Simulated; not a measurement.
# Ge4Cu2Fe4, PBE: a self-consistent calculation at fixed positions

Program: an electronic-structure code (development build), plane waves with its own PAW datasets. The cell is disordered. It was generated, and needn't be a real material.

## Input

Lengths are in Å, energies in eV and positions fractional. Keys for the starting density, mixing and convergence are left out.

```yaml
crystal:
  lattice:
    - [4.9283, 0.245677, -0.44897]
    - [0.473111, 5.537127, 0.532759]
    - [-0.268336, 0.035774, 5.028598]
  atoms:
    - { symbol: Ge, position: [0.269645, 0.70451, 0.530625] }
    - { symbol: Ge, position: [0.700608, 0.807303, 0.982661] }
    - { symbol: Cu, position: [0.434575, 0.073529, 0.215568] }
    - { symbol: Cu, position: [0.740381, 0.752801, 0.531619] }
    - { symbol: Fe, position: [0.036194, 0.299714, 0.749795] }
    - { symbol: Fe, position: [0.980247, 0.474936, 0.268395] }
    - { symbol: Fe, position: [0.955286, 0.043395, 0.268681] }
    - { symbol: Fe, position: [0.428661, 0.512987, 0.125013] }
    - { symbol: Ge, position: [0.542743, 0.324458, 0.650935] }
    - { symbol: Ge, position: [0.137299, 0.872559, 0.902291] }
kpoints:
  mp_grid: { grid: [4, 3, 4], shift: [0.5, 0.0, 0.0] }
magnetization:
  spin_polarized: false
scf:
  occupations: { method: fermi_dirac }
  lower_state_search: "off"
hamiltonian:
  pseudopotentials: { kind: paw }
  xc: pbe
basis:
  ecutwfc: 420
```

## Result

- Free energy: -48346.3881 eV per cell, -4834.6388 eV per atom (its zero depends on the PAW datasets)
- Energy extrapolated to zero smearing: -48346.1625 eV per cell
- Valence electrons: 158
- k-points at the start of the run: 24
- Spin: not polarised

Electrons near each atom are the smooth valence density's integral over a sphere (radii in Å: Ge 1.40, Cu 1.40, Fe 1.40). The spheres may overlap, only waves up to 11 Å⁻¹ are summed, and the values aren't ionic charges.

| Atom | Electrons |
|---|---|
| Ge 1 | 13.51 |
| Ge 2 | 13.52 |
| Cu 3 | 18.83 |
| Cu 4 | 18.98 |
| Fe 5 | 15.60 |
| Fe 6 | 15.90 |
| Fe 7 | 15.93 |
| Fe 8 | 15.86 |
| Ge 9 | 13.03 |
| Ge 10 | 13.52 |

Long-wave Fourier components of the smooth valence density, as its integral over the cell times exp(-iG·r), in electrons:

| h k l | d, Å | Re | Im |
|---|---|---|---|
| 0 1 0 | 5.500 | 0.71 | 12.1 |
| 0 0 1 | 4.949 | -3.45 | -16.9 |
| 1 0 0 | 4.855 | 2.84 | 0.27 |
| 1 1 0 | 3.925 | -7.90 | -0.10 |
| 0 1 1 | 3.916 | 7.48 | -12.1 |
| 1 0 -1 | 3.775 | -1.47 | -13.8 |
| 0 1 -1 | 3.481 | 11.5 | 4.19 |
| 1 -1 0 | 3.409 | 12.9 | 4.82 |
| 1 0 1 | 3.222 | -5.21 | -3.98 |
| 1 1 -1 | 3.142 | -1.01 | -10.9 |
| 1 -1 -1 | 3.084 | 5.71 | -6.25 |
| 1 1 1 | 3.013 | 8.61 | 7.37 |
| 0 2 0 | 2.750 | -4.34 | 9.24 |
| 1 -1 1 | 2.594 | 4.30 | 5.23 |

This state isn't known to be the ground state.
